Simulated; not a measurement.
# O4Na2Mn2, PBE +U: a self-consistent calculation at fixed positions

Program: an electronic-structure code (development build), plane waves with its own PAW datasets. The cell matches entry 1527537 of the Crystallography Open Database, at 1.026 times its volume per atom.

## Input

Lengths are in Å, energies in eV and positions fractional. Keys for the starting density, mixing and convergence are left out.

```yaml
crystal:
  lattice:
    - [2.88401695, 0.0, 0.0]
    - [0.0, 6.39345905, 0.0]
    - [0.0, 0.0, 4.82686992]
  atoms:
    - { symbol: O, position: [0.25, 0.172, 0.75], spin: 0.0 }
    - { symbol: O, position: [0.75, 0.828, 0.25], spin: 0.0 }
    - { symbol: Na, position: [0.25, 0.133, 0.25], spin: 0.0 }
    - { symbol: Na, position: [0.75, 0.867, 0.75], spin: 0.0 }
    - { symbol: O, position: [0.25, 0.582, 0.75], spin: 0.0 }
    - { symbol: O, position: [0.75, 0.418, 0.25], spin: 0.0 }
    - { symbol: Mn, position: [0.25, 0.6265, 0.25], spin: 4.5 }
    - { symbol: Mn, position: [0.75, 0.3735, 0.75], spin: -4.5 }
kpoints:
  mp_grid: { grid: [6, 3, 4], shift: [0.5, 0.0, 0.5] }
magnetization:
  spin_polarized: true
scf:
  occupations: { method: fermi_dirac }
hamiltonian:
  pseudopotentials: { kind: paw }
  xc: pbe
  hubbard:
    projectors: all-electron-ortho-atomic
    sites: [{ species: Mn, l: d, u_eff: 3.75 }]
basis:
  ecutwfc: 420
```

## Result

- Free energy: -13040.7623 eV per cell, -1630.0953 eV per atom (its zero depends on the PAW datasets)
- Energy extrapolated to zero smearing: -13040.7623 eV per cell
- Valence electrons: 72
- k-points at the start of the run: 12
- Spin: collinear
- Total spin moment of the cell: about 0.0 μB

Electrons near each atom are the smooth valence density's integral over a sphere (radii in Å: O 0.95, Na 1.40, Mn 1.40). The spheres may overlap, only waves up to 11 Å⁻¹ are summed, and the values aren't ionic charges. The spin moments are the program's own, from other spheres that don't overlap.

| Atom | Electrons | Spin moment, μB |
|---|---|---|
| O 1 | 5.71 | 0.02 |
| O 2 | 5.71 | -0.02 |
| Na 3 | 8.49 | 0.00 |
| Na 4 | 8.49 | 0.00 |
| O 5 | 5.71 | 0.10 |
| O 6 | 5.71 | -0.10 |
| Mn 7 | 14.87 | 3.34 |
| Mn 8 | 14.87 | -3.34 |

Long-wave Fourier components of the smooth valence density, as its integral over the cell times exp(-iG·r), in electrons:

| h k l | d, Å | Re | Im |
|---|---|---|---|
| 0 1 0 | 6.394 | -12.4 | 0.00 |
| 0 1 1 | 3.852 | 9.71 | 0.00 |
| 0 1 -1 | 3.852 | -9.71 | 0.00 |
| 0 2 0 | 3.197 | -2.22 | 0.00 |
| 0 2 1 | 2.665 | -17.5 | 0.00 |
| 0 2 -1 | 2.665 | 17.5 | 0.00 |
| 1 1 0 | 2.629 | 0.83 | 0.00 |
| 1 -1 0 | 2.629 | -0.83 | 0.00 |
| 1 0 1 | 2.476 | -14.7 | 0.00 |
| 1 0 -1 | 2.476 | 14.7 | 0.00 |
| 0 0 2 | 2.413 | -44.8 | 0.00 |
| 1 1 1 | 2.309 | 1.20 | 0.00 |
| 1 1 -1 | 2.309 | -1.20 | 0.00 |
| 1 -1 1 | 2.309 | 1.20 | 0.00 |

This state isn't known to be the ground state.
